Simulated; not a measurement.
# PrO3Co, PBE: a self-consistent calculation at fixed positions

Program: an electronic-structure code (development build), plane waves with its own PAW datasets. The cell matches entry 4124853 of the Crystallography Open Database, at 0.977 times its volume per atom.

## Input

Lengths are in Å, energies in eV and positions fractional. Keys for the starting density, mixing and convergence are left out.

```yaml
crystal:
  lattice:
    - [3.750329, 0.0, 0.0]
    - [0.0, 3.750329, 0.0]
    - [0.0, 0.0, 3.750329]
  atoms:
    - { symbol: Pr, position: [0.0, 0.0, 0.0] }
    - { symbol: O, position: [0.5, 0.5, 0.0] }
    - { symbol: O, position: [0.0, 0.5, 0.5] }
    - { symbol: O, position: [0.5, 0.0, 0.5] }
    - { symbol: Co, position: [0.5, 0.5, 0.5] }
kpoints:
  mp_grid: { grid: [5, 5, 5], shift: [0.0, 0.0, 0.0] }
magnetization:
  spin_polarized: false
scf:
  occupations: { method: fermi_dirac }
  lower_state_search: "off"
hamiltonian:
  pseudopotentials: { kind: paw }
  xc: pbe
basis:
  ecutwfc: 420
```

## Result

- Free energy: -13765.6969 eV per cell, -2753.1394 eV per atom (its zero depends on the PAW datasets)
- Energy extrapolated to zero smearing: -13765.4714 eV per cell
- Valence electrons: 48
- k-points at the start of the run: 10
- Spin: not polarised

Electrons near each atom are the smooth valence density's integral over a sphere (radii in Å: Pr 1.40, O 0.95, Co 1.39). The spheres may overlap, only waves up to 11 Å⁻¹ are summed, and the values aren't ionic charges.

| Atom | Electrons |
|---|---|
| Pr 1 | 10.32 |
| O 2 | 5.71 |
| O 3 | 5.71 |
| O 4 | 5.71 |
| Co 5 | 18.36 |

Long-wave Fourier components of the smooth valence density, as the integral over the cell of the density times exp(-iG·r), in electrons:

| h k l | d, Å | Re | Im |
|---|---|---|---|
| 0 0 1 | 3.750 | -11.5 | 0.00 |
| 0 1 0 | 3.750 | -11.5 | 0.00 |
| 1 0 0 | 3.750 | -11.5 | 0.00 |
| 0 1 1 | 2.652 | 12.2 | 0.00 |
| 0 1 -1 | 2.652 | 12.2 | 0.00 |
| 1 0 1 | 2.652 | 12.2 | 0.00 |
| 1 0 -1 | 2.652 | 12.2 | 0.00 |
| 1 1 0 | 2.652 | 12.2 | 0.00 |
| 1 -1 0 | 2.652 | 12.2 | 0.00 |
| 1 1 1 | 2.165 | 2.85 | 0.00 |
| 1 1 -1 | 2.165 | 2.85 | 0.00 |
| 1 -1 1 | 2.165 | 2.85 | 0.00 |
| 1 -1 -1 | 2.165 | 2.85 | 0.00 |
| 0 0 2 | 1.875 | 19.1 | 0.00 |

This state isn't known to be the ground state. Spin polarisation was switched off, and a magnetic state may lie much lower.
